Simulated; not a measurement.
# KYS2, a composed functional: a self-consistent calculation at fixed positions

Program: an electronic-structure code (development build), plane waves with its own PAW datasets. The cell is a known structure type with other elements put in, at an estimated volume. It was generated, and needn't be a real material.

## Input

Lengths are in Å, energies in eV and positions fractional. Keys for the starting density, mixing and convergence are left out.

```yaml
crystal:
  lattice:
    - [2.052372, 3.554809, 0.0]
    - [-2.052372, 3.554809, 0.0]
    - [0.0, -2.369873, 7.273573]
  atoms:
    - { symbol: K, position: [0.0, 0.0, 0.0] }
    - { symbol: "Y", position: [0.5, 0.5, 0.5] }
    - { symbol: S, position: [0.2352, 0.2352, 0.7056] }
    - { symbol: S, position: [0.7648, 0.7648, 0.2944] }
kpoints:
  mp_grid: { grid: [5, 5, 3], shift: [0.0, 0.0, 0.0] }
magnetization:
  spin_polarized: false
scf:
  occupations: { method: fermi_dirac }
  lower_state_search: "off"
hamiltonian:
  pseudopotentials: { kind: paw }
  xc: { exchange: r2scan, correlation: pbe }
basis:
  ecutwfc: 500
```

## Result

- Free energy: -7222.6619 eV per cell, -1805.6655 eV per atom (its zero depends on the PAW datasets)
- Energy extrapolated to zero smearing: -7222.6619 eV per cell
- Valence electrons: 32
- k-points at the start of the run: 24
- Spin: not polarised

Electrons near each atom are the smooth valence density's integral over a sphere (radii in Å: K 1.40, Y 1.40, S 1.32). The spheres may overlap, only waves up to 11 Å⁻¹ are summed, and the values aren't ionic charges.

| Atom | Electrons |
|---|---|
| K 1 | 7.85 |
| Y 2 | 8.70 |
| S 3 | 5.42 |
| S 4 | 5.42 |

Long-wave Fourier components of the smooth valence density, as its integral over the cell times exp(-iG·r), in electrons:

| h k l | d, Å | Re | Im |
|---|---|---|---|
| 0 0 1 | 7.274 | -4.36 | 0.00 |
| 0 0 2 | 3.637 | 6.06 | 0.00 |
| 0 1 0 | 3.509 | 0.35 | 0.00 |
| 1 0 0 | 3.509 | 0.35 | 0.00 |
| 1 1 -1 | 3.509 | 0.35 | 0.00 |
| 0 1 -1 | 3.380 | 5.02 | 0.00 |
| 1 0 -1 | 3.380 | 5.02 | 0.00 |
| 1 1 0 | 3.380 | 5.02 | 0.00 |
| 0 1 1 | 2.978 | 15.2 | 0.00 |
| 1 0 1 | 2.978 | 15.2 | 0.00 |
| 1 1 -2 | 2.978 | 15.2 | 0.00 |
| 0 1 -2 | 2.756 | 2.01 | 0.00 |
| 1 0 -2 | 2.756 | 2.01 | 0.00 |
| 1 1 1 | 2.756 | 2.01 | 0.00 |

This state isn't known to be the ground state.
